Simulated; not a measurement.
# LaOs3B, HSE06: a self-consistent calculation at fixed positions

Program: an electronic-structure code (development build), plane waves with its own PAW datasets. The cell is a known structure type with other elements put in, then strained and with its atoms displaced. It was generated, and needn't be a real material.

## Input

Lengths are in Å, energies in eV and positions fractional. Keys for the starting density, mixing and convergence are left out.

```yaml
crystal:
  lattice:
    - [4.400114, -0.001151, -0.014561]
    - [-0.001151, 4.393875, 0.000451]
    - [-0.014561, 0.000451, 4.365237]
  atoms:
    - { symbol: La, position: [0.999639, 0.016236, 0.971206] }
    - { symbol: Os, position: [0.005136, 0.466146, 0.487143] }
    - { symbol: Os, position: [0.494541, 0.014465, 0.519862] }
    - { symbol: Os, position: [0.507732, 0.491129, 0.983819] }
    - { symbol: B, position: [0.489583, 0.503165, 0.479353] }
kpoints:
  mp_grid: { grid: [3, 3, 3], shift: [0, 0, 0] }
magnetization:
  spin_polarized: false
scf:
  occupations: { method: fermi_dirac }
hamiltonian:
  pseudopotentials: { kind: paw }
  xc: hse06
basis:
  ecutwfc: 420
```

## Result

The hybrid ran on the mesh above. Its free energy and density were then corrected to a 4×4×4 mesh, by adding the change that a PBE run showed between the two meshes.

- Free energy: -40567.0127 eV per cell, -8113.4025 eV per atom (its zero depends on the PAW datasets)
- Valence electrons: 62
- k-points at the start of the run: 14
- Spin: not polarised

Electrons near each atom are the smooth valence density's integral over a sphere (radii in Å: La 1.40, Os 1.40, B 1.15). The spheres may overlap, only waves up to 11 Å⁻¹ are summed, and the values aren't ionic charges.

| Atom | Electrons |
|---|---|
| La 1 | 8.39 |
| Os 2 | 14.80 |
| Os 3 | 14.80 |
| Os 4 | 14.79 |
| B 5 | 3.33 |

Long-wave Fourier components of the smooth valence density, as its integral over the cell times exp(-iG·r), in electrons:

| h k l | d, Å | Re | Im |
|---|---|---|---|
| 1 0 0 | 4.400 | -7.50 | -0.35 |
| 0 1 0 | 4.394 | -7.32 | -5.02 |
| 0 0 1 | 4.365 | -7.51 | 2.71 |
| 1 -1 0 | 3.110 | -3.46 | 0.71 |
| 1 0 -1 | 3.109 | -3.75 | 3.14 |
| 1 1 0 | 3.108 | -3.59 | -1.44 |
| 0 1 1 | 3.097 | -3.80 | 3.78 |
| 0 1 -1 | 3.096 | -3.99 | -0.04 |
| 1 0 1 | 3.089 | -3.84 | -0.73 |
| 1 -1 -1 | 2.539 | 23.3 | -2.23 |
| 1 1 -1 | 2.537 | 23.9 | -0.14 |
| 1 -1 1 | 2.527 | 23.7 | -0.69 |
| 1 1 1 | 2.527 | 23.5 | 1.40 |
| 2 0 0 | 2.200 | 20.5 | -0.47 |

This state isn't known to be the ground state.
